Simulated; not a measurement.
# Ta2Au4S4, r2SCAN: a self-consistent calculation at fixed positions

Program: an electronic-structure code (development build), plane waves with its own PAW datasets. The cell is a known structure type with other elements put in, at an estimated volume. It was generated, and needn't be a real material.

## Input

Lengths are in Å, energies in eV and positions fractional. Keys for the starting density, mixing and convergence are left out.

```yaml
crystal:
  lattice:
    - [0.0, 5.953145, 0.0]
    - [5.953145, 0.0, 0.0]
    - [2.976573, 2.976573, -5.95676]
  atoms:
    - { symbol: Ta, position: [0.375, 0.625, 0.75] }
    - { symbol: Ta, position: [0.625, 0.375, 0.25] }
    - { symbol: Au, position: [0.0, 0.5, 0.5] }
    - { symbol: Au, position: [0.5, 0.0, 0.0] }
    - { symbol: Au, position: [0.0, 0.0, 0.5] }
    - { symbol: Au, position: [0.0, 0.0, 0.0] }
    - { symbol: S, position: [0.1303, 0.3803, 0.2394] }
    - { symbol: S, position: [0.3803, 0.1303, 0.7394] }
    - { symbol: S, position: [0.8697, 0.6197, 0.7606] }
    - { symbol: S, position: [0.6197, 0.8697, 0.2606] }
kpoints:
  mp_grid: { grid: [4, 4, 3], shift: [0.0, 0.0, 0.0] }
magnetization:
  spin_polarized: false
scf:
  occupations: { method: gaussian, width: 0.0246 }
  lower_state_search: "off"
hamiltonian:
  pseudopotentials: { kind: paw }
  xc: r2scan
total_charge: 1
basis:
  ecutwfc: 500
```

## Result

- Free energy: -76171.1480 eV per cell, -7617.1148 eV per atom (its zero depends on the PAW datasets)
- Energy extrapolated to zero smearing: -76171.1457 eV per cell
- Valence electrons: 125
- k-points at the start of the run: 17
- Spin: not polarised

Electrons near each atom are the smooth valence density's integral over a sphere (radii in Å: Ta 1.40, Au 1.40, S 1.32). The spheres may overlap, only waves up to 11 Å⁻¹ are summed, and the values aren't ionic charges.

| Atom | Electrons |
|---|---|
| Ta 1 | 10.52 |
| Ta 2 | 10.52 |
| Au 3 | 18.21 |
| Au 4 | 18.21 |
| Au 5 | 18.21 |
| Au 6 | 18.21 |
| S 7 | 5.78 |
| S 8 | 5.78 |
| S 9 | 5.78 |
| S 10 | 5.78 |

Long-wave Fourier components of the smooth valence density, as its integral over the cell times exp(-iG·r), in electrons:

| h k l | d, Å | Re | Im |
|---|---|---|---|
| 0 1 0 | 5.325 | 17.7 | 0.00 |
| 1 0 0 | 5.325 | 17.7 | 0.00 |
| 0 1 1 | 5.325 | 17.7 | 0.00 |
| 1 0 1 | 5.325 | -17.7 | 0.00 |
| 1 1 0 | 3.438 | 2.25 | 0.00 |
| 1 1 2 | 3.438 | -2.24 | 0.00 |
| 1 -1 1 | 3.438 | -2.24 | 0.00 |
| 1 -1 -1 | 3.438 | 2.24 | 0.00 |
| 0 1 2 | 3.304 | 34.4 | 0.00 |
| 0 1 -1 | 3.304 | 34.4 | 0.00 |
| 1 0 2 | 3.304 | 34.4 | 0.00 |
| 1 0 -1 | 3.304 | -34.4 | 0.00 |
| 0 0 2 | 2.978 | 23.7 | 0.00 |
| 0 2 1 | 2.977 | 22.7 | 0.00 |

This state isn't known to be the ground state.
